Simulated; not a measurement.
# SnRb2I6, PBE: a self-consistent calculation at fixed positions

Program: an electronic-structure code (development build), plane waves with its own PAW datasets. The cell is a known structure type with other elements put in, then strained and with its atoms displaced. It was generated, and needn't be a real material.

## Input

Lengths are in Å, energies in eV and positions fractional. Keys for the starting density, mixing and convergence are left out.

```yaml
crystal:
  lattice:
    - [0.114888, 5.742683, 5.767195]
    - [5.842216, 0.105759, 5.776324]
    - [5.905664, 5.815259, 0.042312]
  atoms:
    - { symbol: Sn, position: [0.004955, 0.004319, 0.004431] }
    - { symbol: Rb, position: [0.249964, 0.252338, 0.259088] }
    - { symbol: Rb, position: [0.744093, 0.750233, 0.750337] }
    - { symbol: I, position: [0.785555, 0.23607, 0.234154] }
    - { symbol: I, position: [0.228946, 0.760356, 0.230289] }
    - { symbol: I, position: [0.264802, 0.759338, 0.740276] }
    - { symbol: I, position: [0.748719, 0.265604, 0.751795] }
    - { symbol: I, position: [0.258676, 0.224988, 0.757796] }
    - { symbol: I, position: [0.750246, 0.757968, 0.24758] }
kpoints:
  mp_grid: { grid: [3, 3, 3], shift: [0.5, 0.0, 0.0] }
magnetization:
  spin_polarized: false
scf:
  occupations: { method: fermi_dirac }
  lower_state_search: "off"
hamiltonian:
  pseudopotentials: { kind: paw }
  xc: pbe
basis:
  ecutwfc: 420
```

## Result

- Free energy: -57643.4570 eV per cell, -6404.8286 eV per atom (its zero depends on the PAW datasets)
- Energy extrapolated to zero smearing: -57643.4521 eV per cell
- Valence electrons: 134
- k-points at the start of the run: 14
- Spin: not polarised

Electrons near each atom are the smooth valence density's integral over a sphere (radii in Å: Sn 1.40, Rb 1.40, I 1.40). The spheres may overlap, only waves up to 11 Å⁻¹ are summed, and the values aren't ionic charges.

| Atom | Electrons |
|---|---|
| Sn 1 | 12.29 |
| Rb 2 | 7.43 |
| Rb 3 | 7.43 |
| I 4 | 15.15 |
| I 5 | 15.19 |
| I 6 | 15.10 |
| I 7 | 15.09 |
| I 8 | 15.14 |
| I 9 | 15.10 |

Long-wave Fourier components of the smooth valence density, as the integral over the cell of the density times exp(-iG·r), in electrons:

| h k l | d, Å | Re | Im |
|---|---|---|---|
| 1 1 1 | 6.756 | 19.5 | -0.80 |
| 0 0 1 | 6.691 | 15.3 | -0.11 |
| 0 1 0 | 6.593 | 16.8 | -0.06 |
| 1 0 0 | 6.580 | 14.8 | -0.54 |
| 0 1 1 | 5.814 | 26.9 | -2.54 |
| 1 1 0 | 5.750 | 26.4 | -6.06 |
| 1 0 1 | 5.724 | 27.1 | -7.71 |
| 1 1 2 | 4.143 | -3.46 | -4.84 |
| 1 2 1 | 4.106 | -4.04 | -2.67 |
| 1 0 -1 | 4.071 | -3.34 | 7.08 |
| 2 1 1 | 4.068 | -4.08 | -8.98 |
| 0 1 -1 | 4.045 | -3.62 | 0.30 |
| 1 -1 0 | 4.018 | -3.46 | -1.26 |
| 1 2 2 | 3.538 | 13.4 | -1.09 |

This state isn't known to be the ground state.
